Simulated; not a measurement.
# Er2BeN3, r2SCAN: a self-consistent calculation at fixed positions

Program: an electronic-structure code (development build), plane waves with its own PAW datasets. The cell is a known structure type with other elements put in, at an estimated volume. It was generated, and needn't be a real material.

## Input

Lengths are in Å, energies in eV and positions fractional. Keys for the starting density, mixing and convergence are left out.

```yaml
crystal:
  lattice:
    - [0.0, 3.20653, 0.0]
    - [3.490868, 0.0, 0.0]
    - [1.745434, 1.603265, -5.799634]
  atoms:
    - { symbol: Er, position: [0.35332, 0.35332, 0.29336] }
    - { symbol: Er, position: [0.64668, 0.64668, 0.70664] }
    - { symbol: Be, position: [0.0, 0.0, 0.0] }
    - { symbol: "N", position: [0.0, 0.5, 0.0] }
    - { symbol: "N", position: [0.1638, 0.1638, 0.6724] }
    - { symbol: "N", position: [0.8362, 0.8362, 0.3276] }
kpoints:
  mp_grid: { grid: [6, 5, 3], shift: [0.5, 0.5, 0.5] }
magnetization:
  spin_polarized: false
scf:
  occupations: { method: fermi_dirac }
  lower_state_search: standard
hamiltonian:
  pseudopotentials: { kind: paw }
  xc: r2scan
basis:
  ecutwfc: 500
```

## Result

- Free energy: -25447.7003 eV per cell, -4241.2834 eV per atom (its zero depends on the PAW datasets)
- Energy extrapolated to zero smearing: -25447.4291 eV per cell
- Valence electrons: 61
- k-points at the start of the run: 45
- Spin: not polarised

Electrons near each atom are the smooth valence density's integral over a sphere (radii in Å: Er 1.40, Be 1.31, N 1.02). The spheres may overlap, only waves up to 11 Å⁻¹ are summed, and the values aren't ionic charges.

| Atom | Electrons |
|---|---|
| Er 1 | 20.34 |
| Er 2 | 20.34 |
| Be 3 | 3.06 |
| N 4 | 5.01 |
| N 5 | 4.92 |
| N 6 | 4.92 |

Long-wave Fourier components of the smooth valence density, as its integral over the cell times exp(-iG·r), in electrons:

| h k l | d, Å | Re | Im |
|---|---|---|---|
| 0 0 1 | 5.800 | -8.71 | 0.00 |
| 0 1 0 | 3.343 | -18.0 | 0.00 |
| 0 1 1 | 3.343 | -18.0 | 0.00 |
| 1 0 0 | 3.091 | -9.99 | 0.00 |
| 1 0 1 | 3.091 | -9.99 | 0.00 |
| 0 0 2 | 2.900 | -24.2 | 0.00 |
| 0 1 2 | 2.591 | 15.4 | 0.00 |
| 0 1 -1 | 2.591 | 15.4 | 0.00 |
| 1 0 2 | 2.468 | 20.8 | 0.00 |
| 1 0 -1 | 2.468 | 20.8 | 0.00 |
| 1 1 1 | 2.361 | 27.1 | 0.00 |
| 1 -1 0 | 2.361 | 27.1 | 0.00 |
| 1 1 0 | 2.187 | -10.5 | 0.00 |
| 1 1 2 | 2.187 | -10.5 | 0.00 |

This state isn't known to be the ground state.
